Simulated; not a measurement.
# B2, r2SCAN: a self-consistent calculation at fixed positions

Program: an electronic-structure code (development build), plane waves with its own PAW datasets. The cell is a crystal's, with a point defect. It was generated, and needn't be a real material.

## Input

Lengths are in Å, energies in eV and positions fractional. Keys for the starting density, mixing and convergence are left out.

```yaml
crystal:
  lattice:
    - [3.023181, -0.005566, 0.049132]
    - [-1.516411, 2.724291, -0.036701]
    - [0.055077, -0.015709, 3.442336]
  atoms:
    - { symbol: B, position: [0.325496, 0.666602, 0.490339] }
    - { symbol: B, position: [0.677102, 0.315143, 0.518106] }
kpoints:
  mp_grid: { grid: [7, 7, 5], shift: [0.5, 0.0, 0.0] }
magnetization:
  spin_polarized: false
scf:
  occupations: { method: fermi_dirac }
hamiltonian:
  pseudopotentials: { kind: paw }
  xc: r2scan
basis:
  ecutwfc: 500
```

## Result

- Free energy: -310.3919 eV per cell, -155.1959 eV per atom (its zero depends on the PAW datasets)
- Energy extrapolated to zero smearing: -310.3793 eV per cell
- Valence electrons: 6
- k-points at the start of the run: 123
- Spin: not polarised

Electrons near each atom are the smooth valence density's integral over a sphere (radii in Å: B 1.15). The spheres may overlap, only waves up to 11 Å⁻¹ are summed, and the values aren't ionic charges.

| Atom | Electrons |
|---|---|
| B 1 | 2.80 |
| B 2 | 2.80 |

Long-wave Fourier components of the smooth valence density, as its integral over the cell times exp(-iG·r), in electrons:

| h k l | d, Å | Re | Im |
|---|---|---|---|
| 0 0 1 | 3.441 | -3.33 | 0.09 |
| 0 1 0 | 2.721 | -0.89 | -0.05 |
| 1 -1 0 | 2.646 | -1.17 | 0.08 |
| 1 0 0 | 2.638 | -0.80 | 0.01 |
| 0 1 -1 | 2.144 | 0.49 | 0.04 |
| 1 -1 1 | 2.131 | 0.81 | -0.07 |
| 0 1 1 | 2.125 | 0.59 | 0.02 |
| 1 0 1 | 2.118 | 0.44 | -0.02 |
| 1 0 -1 | 2.070 | 0.52 | 0.01 |
| 1 -1 -1 | 2.065 | 0.66 | -0.03 |
| 0 0 2 | 1.720 | 0.90 | -0.05 |
| 1 1 0 | 1.553 | -0.18 | -0.01 |
| 2 -1 0 | 1.511 | -0.06 | 0.00 |
| 1 -1 2 | 1.464 | -0.26 | 0.03 |

This state isn't known to be the ground state.
